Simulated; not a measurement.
# Tm2B4Co6, r2SCAN: a self-consistent calculation at fixed positions

Program: an electronic-structure code (development build), plane waves with its own PAW datasets. The cell is strained, with displaced atoms. It was generated, and needn't be a real material.

## Input

Lengths are in Å, energies in eV and positions fractional. Keys for the starting density, mixing and convergence are left out.

```yaml
crystal:
  lattice:
    - [2.455433, 4.434611, -0.090402]
    - [-2.473698, 4.382014, 2.932116]
    - [2.464372, -4.502914, 3.097501]
  atoms:
    - { symbol: Tm, position: [0.052157, 0.008368, 0.045173] }
    - { symbol: Tm, position: [0.034432, 0.51207, 0.539252] }
    - { symbol: B, position: [0.323152, 0.670332, 0.312828] }
    - { symbol: B, position: [0.320266, 0.186272, 0.817815] }
    - { symbol: B, position: [0.679469, 0.902358, 0.221041] }
    - { symbol: B, position: [0.70865, 0.313181, 0.668948] }
    - { symbol: Co, position: [0.479666, 0.466598, 0.985687] }
    - { symbol: Co, position: [0.547046, 0.025695, 0.546501] }
    - { symbol: Co, position: [0.475061, 0.258364, 0.222438] }
    - { symbol: Co, position: [0.48731, 0.735338, 0.747029] }
    - { symbol: Co, position: [0.012019, 0.46736, 0.957923] }
    - { symbol: Co, position: [0.976225, 0.0222, 0.506982] }
kpoints:
  mp_grid: { grid: [4, 4, 4], shift: [0.5, 0.5, 0.0] }
magnetization:
  spin_polarized: false
scf:
  occupations: { method: fermi_dirac }
  lower_state_search: standard
hamiltonian:
  pseudopotentials: { kind: paw }
  xc: r2scan
basis:
  ecutwfc: 500
```

## Result

- Free energy: -57259.6241 eV per cell, -4771.6353 eV per atom (its zero depends on the PAW datasets)
- Energy extrapolated to zero smearing: -57259.2180 eV per cell
- Valence electrons: 160
- k-points at the start of the run: 32
- Spin: not polarised

Electrons near each atom are the smooth valence density's integral over a sphere (radii in Å: Tm 1.40, B 1.15, Co 1.39). The spheres may overlap, only waves up to 11 Å⁻¹ are summed, and the values aren't ionic charges.

| Atom | Electrons |
|---|---|
| Tm 1 | 21.07 |
| Tm 2 | 21.13 |
| B 3 | 2.85 |
| B 4 | 3.55 |
| B 5 | 3.26 |
| B 6 | 3.58 |
| Co 7 | 17.54 |
| Co 8 | 17.43 |
| Co 9 | 17.64 |
| Co 10 | 17.04 |
| Co 11 | 17.69 |
| Co 12 | 17.89 |

Long-wave Fourier components of the smooth valence density, as the integral over the cell of the density times exp(-iG·r), in electrons:

| h k l | d, Å | Re | Im |
|---|---|---|---|
| 0 0 1 | 4.978 | 1.57 | 9.62 |
| 0 1 0 | 4.902 | -1.06 | -11.2 |
| 1 1 -1 | 4.436 | 3.63 | -0.96 |
| 0 1 -1 | 4.311 | 2.49 | 4.30 |
| 1 0 0 | 4.300 | 4.34 | -9.88 |
| 1 0 -1 | 3.946 | -1.67 | -10.6 |
| 1 1 0 | 3.811 | 1.42 | 8.73 |
| 0 1 1 | 3.013 | -37.3 | -15.7 |
| 1 1 -2 | 2.969 | -3.46 | 6.82 |
| 1 2 -1 | 2.879 | 4.53 | -8.00 |
| 1 -1 0 | 2.857 | 1.66 | 6.44 |
| 1 0 1 | 2.832 | -5.76 | -11.3 |
| 0 1 -2 | 2.611 | 4.20 | 7.89 |
| 0 2 -1 | 2.578 | -5.56 | 11.1 |

This state isn't known to be the ground state. Spin polarisation was switched off, and a magnetic state may lie much lower.
